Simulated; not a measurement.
# Br6Y4C2, a composed functional: a self-consistent calculation at fixed positions

Program: an electronic-structure code (development build), plane waves with its own PAW datasets. The cell is a known structure type with other elements put in, at an estimated volume. It was generated, and needn't be a real material.

## Input

Lengths are in Å, energies in eV and positions fractional. Keys for the starting density, mixing and convergence are left out.

```yaml
crystal:
  lattice:
    - [0.0, 3.951372, 0.0]
    - [7.812509, -1.975686, 0.0]
    - [-2.862584, 1.975686, -9.162343]
  atoms:
    - { symbol: Br, position: [0.7705, 0.657, 0.116] }
    - { symbol: Br, position: [0.2295, 0.343, 0.884] }
    - { symbol: Br, position: [0.9491, 0.6334, 0.7352] }
    - { symbol: Br, position: [0.0509, 0.3666, 0.2648] }
    - { symbol: Br, position: [0.6613, 0.8094, 0.4868] }
    - { symbol: Br, position: [0.3387, 0.1906, 0.5132] }
    - { symbol: "Y", position: [0.13593, 0.97989, 0.70803] }
    - { symbol: "Y", position: [0.86407, 0.02011, 0.29197] }
    - { symbol: C, position: [0.579, 0.9941, 0.8361] }
    - { symbol: C, position: [0.421, 0.0059, 0.1639] }
    - { symbol: "Y", position: [0.41182, 0.77386, 0.95022] }
    - { symbol: "Y", position: [0.58818, 0.22614, 0.04978] }
kpoints:
  mp_grid: { grid: [5, 3, 2], shift: [0.0, 0.5, 0.0] }
magnetization:
  spin_polarized: false
scf:
  occupations: { method: fermi_dirac, width: 0.025 }
  lower_state_search: "off"
hamiltonian:
  pseudopotentials: { kind: paw }
  xc: { exchange: r2scan, correlation: pbesol }
basis:
  ecutwfc: 500
```

## Result

- Free energy: -32782.8345 eV per cell, -2731.9029 eV per atom (its zero depends on the PAW datasets)
- Energy extrapolated to zero smearing: -32782.8237 eV per cell
- Valence electrons: 94
- k-points at the start of the run: 16
- Spin: not polarised

Electrons near each atom are the smooth valence density's integral over a sphere (radii in Å: Br 1.40, Y 1.40, C 1.06). The spheres may overlap, only waves up to 11 Å⁻¹ are summed, and the values aren't ionic charges.

| Atom | Electrons |
|---|---|
| Br 1 | 6.25 |
| Br 2 | 6.25 |
| Br 3 | 6.23 |
| Br 4 | 6.23 |
| Br 5 | 6.23 |
| Br 6 | 6.23 |
| Y 7 | 8.99 |
| Y 8 | 8.99 |
| C 9 | 3.76 |
| C 10 | 3.76 |
| Y 11 | 9.01 |
| Y 12 | 9.01 |

Long-wave Fourier components of the smooth valence density, as its integral over the cell times exp(-iG·r), in electrons:

| h k l | d, Å | Re | Im |
|---|---|---|---|
| 0 0 1 | 9.162 | 13.2 | 0.00 |
| 0 1 0 | 7.457 | 18.7 | 0.00 |
| 0 1 -1 | 6.874 | 2.70 | 0.00 |
| 0 1 1 | 5.088 | -13.7 | 0.00 |
| 0 0 2 | 4.581 | -2.83 | 0.00 |
| 0 1 -2 | 4.556 | -4.87 | 0.00 |
| 0 2 -1 | 3.881 | -7.25 | 0.00 |
| 1 0 0 | 3.798 | -3.61 | 0.00 |
| 1 -1 1 | 3.798 | -3.61 | 0.00 |
| 0 2 0 | 3.728 | -3.44 | 0.00 |
| 1 0 1 | 3.683 | 1.07 | 0.00 |
| 1 -1 0 | 3.683 | 1.07 | 0.00 |
| 0 1 2 | 3.469 | -5.33 | 0.00 |
| 0 2 -2 | 3.437 | -17.2 | 0.00 |

This state isn't known to be the ground state.
